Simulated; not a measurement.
# SbCs, PBE: a self-consistent calculation at fixed positions

Program: an electronic-structure code (development build), plane waves with its own PAW datasets. The cell is a known structure type with other elements put in, at an estimated volume. It was generated, and needn't be a real material.

## Input

Lengths are in Å, energies in eV and positions fractional. Keys for the starting density, mixing and convergence are left out.

```yaml
crystal:
  lattice:
    - [0.0, 3.346233, 3.346233]
    - [3.346233, 0.0, 3.346233]
    - [3.346233, 3.346233, 0.0]
  atoms:
    - { symbol: Sb, position: [0.5, 0.5, 0.5] }
    - { symbol: Cs, position: [0.0, 0.0, 0.0] }
kpoints:
  mp_grid: { grid: [5, 5, 5], shift: [0.0, 0.0, 0.0] }
magnetization:
  spin_polarized: false
scf:
  occupations: { method: cold, width: 0.0255 }
  lower_state_search: "off"
hamiltonian:
  pseudopotentials: { kind: paw }
  xc: pbe
basis:
  ecutwfc: 420
```

## Result

- Free energy: -12153.5606 eV per cell, -6076.7803 eV per atom (its zero depends on the PAW datasets)
- Energy extrapolated to zero smearing: -12153.5603 eV per cell
- Valence electrons: 24
- k-points at the start of the run: 10
- Spin: not polarised

Electrons near each atom are the smooth valence density's integral over a sphere (radii in Å: Sb 1.40, Cs 1.40). The spheres may overlap, only waves up to 11 Å⁻¹ are summed, and the values aren't ionic charges.

| Atom | Electrons |
|---|---|
| Sb 1 | 13.08 |
| Cs 2 | 6.76 |

Long-wave Fourier components of the smooth valence density, as its integral over the cell times exp(-iG·r), in electrons:

| h k l | d, Å | Re | Im |
|---|---|---|---|
| 0 0 1 | 3.864 | -6.17 | 0.00 |
| 0 1 0 | 3.864 | -6.17 | 0.00 |
| 1 0 0 | 3.864 | -6.17 | 0.00 |
| 1 1 1 | 3.864 | -6.17 | 0.00 |
| 0 1 1 | 3.346 | 13.3 | 0.00 |
| 1 0 1 | 3.346 | 13.3 | 0.00 |
| 1 1 0 | 3.346 | 13.3 | 0.00 |
| 0 1 -1 | 2.366 | 8.57 | 0.00 |
| 1 0 -1 | 2.366 | 8.57 | 0.00 |
| 1 1 2 | 2.366 | 8.57 | 0.00 |
| 1 2 1 | 2.366 | 8.57 | 0.00 |
| 1 -1 0 | 2.366 | 8.57 | 0.00 |
| 2 1 1 | 2.366 | 8.57 | 0.00 |
| 1 1 -1 | 2.018 | -5.23 | 0.00 |

This state isn't known to be the ground state.
